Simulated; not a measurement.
# Ga4Cl4Sb4, a composed functional: a self-consistent calculation at fixed positions

Program: an electronic-structure code (development build), plane waves with its own PAW datasets. The cell is a known structure type with other elements put in, at an estimated volume. It was generated, and needn't be a real material.

## Input

Lengths are in Å, energies in eV and positions fractional. Keys for the starting density, mixing and convergence are left out.

```yaml
crystal:
  lattice:
    - [5.697981, 0.0, 0.0]
    - [0.0, 14.08527, 0.0]
    - [0.0, 0.0, 3.974566]
  atoms:
    - { symbol: Ga, position: [0.0208, 0.3135, 0.0] }
    - { symbol: Ga, position: [0.9792, 0.6865, 0.0] }
    - { symbol: Ga, position: [0.5208, 0.1865, 0.5] }
    - { symbol: Ga, position: [0.4792, 0.8135, 0.5] }
    - { symbol: Cl, position: [0.2636, 0.428, 0.0] }
    - { symbol: Cl, position: [0.7364, 0.572, 0.0] }
    - { symbol: Cl, position: [0.7636, 0.072, 0.5] }
    - { symbol: Cl, position: [0.2364, 0.928, 0.5] }
    - { symbol: Sb, position: [0.245, 0.1563, 0.0] }
    - { symbol: Sb, position: [0.755, 0.8437, 0.0] }
    - { symbol: Sb, position: [0.745, 0.3437, 0.5] }
    - { symbol: Sb, position: [0.255, 0.6563, 0.5] }
kpoints:
  mp_grid: { grid: [3, 2, 5], shift: [0.5, 0.5, 0.5] }
magnetization:
  spin_polarized: false
scf:
  occupations: { method: fermi_dirac }
  lower_state_search: "off"
hamiltonian:
  pseudopotentials: { kind: paw }
  xc: { exchange: r2scan, correlation: pbe }
basis:
  ecutwfc: 500
```

## Result

- Free energy: -45491.7795 eV per cell, -3790.9816 eV per atom (its zero depends on the PAW datasets)
- Energy extrapolated to zero smearing: -45491.6304 eV per cell
- Valence electrons: 140
- k-points at the start of the run: 6
- Spin: not polarised

Electrons near each atom are the smooth valence density's integral over a sphere (radii in Å: Ga 1.40, Cl 1.28, Sb 1.40). The spheres may overlap, only waves up to 11 Å⁻¹ are summed, and the values aren't ionic charges.

| Atom | Electrons |
|---|---|
| Ga 1 | 12.38 |
| Ga 2 | 12.38 |
| Ga 3 | 12.38 |
| Ga 4 | 12.38 |
| Cl 5 | 6.28 |
| Cl 6 | 6.28 |
| Cl 7 | 6.28 |
| Cl 8 | 6.28 |
| Sb 9 | 13.17 |
| Sb 10 | 13.17 |
| Sb 11 | 13.17 |
| Sb 12 | 13.17 |

Long-wave Fourier components of the smooth valence density, as its integral over the cell times exp(-iG·r), in electrons:

| h k l | d, Å | Re | Im |
|---|---|---|---|
| 0 2 0 | 7.043 | -38.4 | 0.00 |
| 1 1 0 | 5.282 | -14.7 | 0.00 |
| 1 -1 0 | 5.282 | -14.7 | 0.00 |
| 1 2 0 | 4.430 | -22.0 | 0.00 |
| 1 -2 0 | 4.430 | 22.0 | 0.00 |
| 0 1 1 | 3.825 | -8.86 | 0.00 |
| 0 1 -1 | 3.825 | -8.86 | 0.00 |
| 1 3 0 | 3.623 | 35.6 | 0.00 |
| 1 -3 0 | 3.623 | 35.6 | 0.00 |
| 0 4 0 | 3.521 | -33.0 | 0.00 |
| 1 0 1 | 3.260 | 37.5 | 0.00 |
| 1 0 -1 | 3.260 | 37.5 | 0.00 |
| 1 1 1 | 3.176 | -41.8 | 0.00 |
| 1 1 -1 | 3.176 | -41.8 | 0.00 |

This state isn't known to be the ground state.
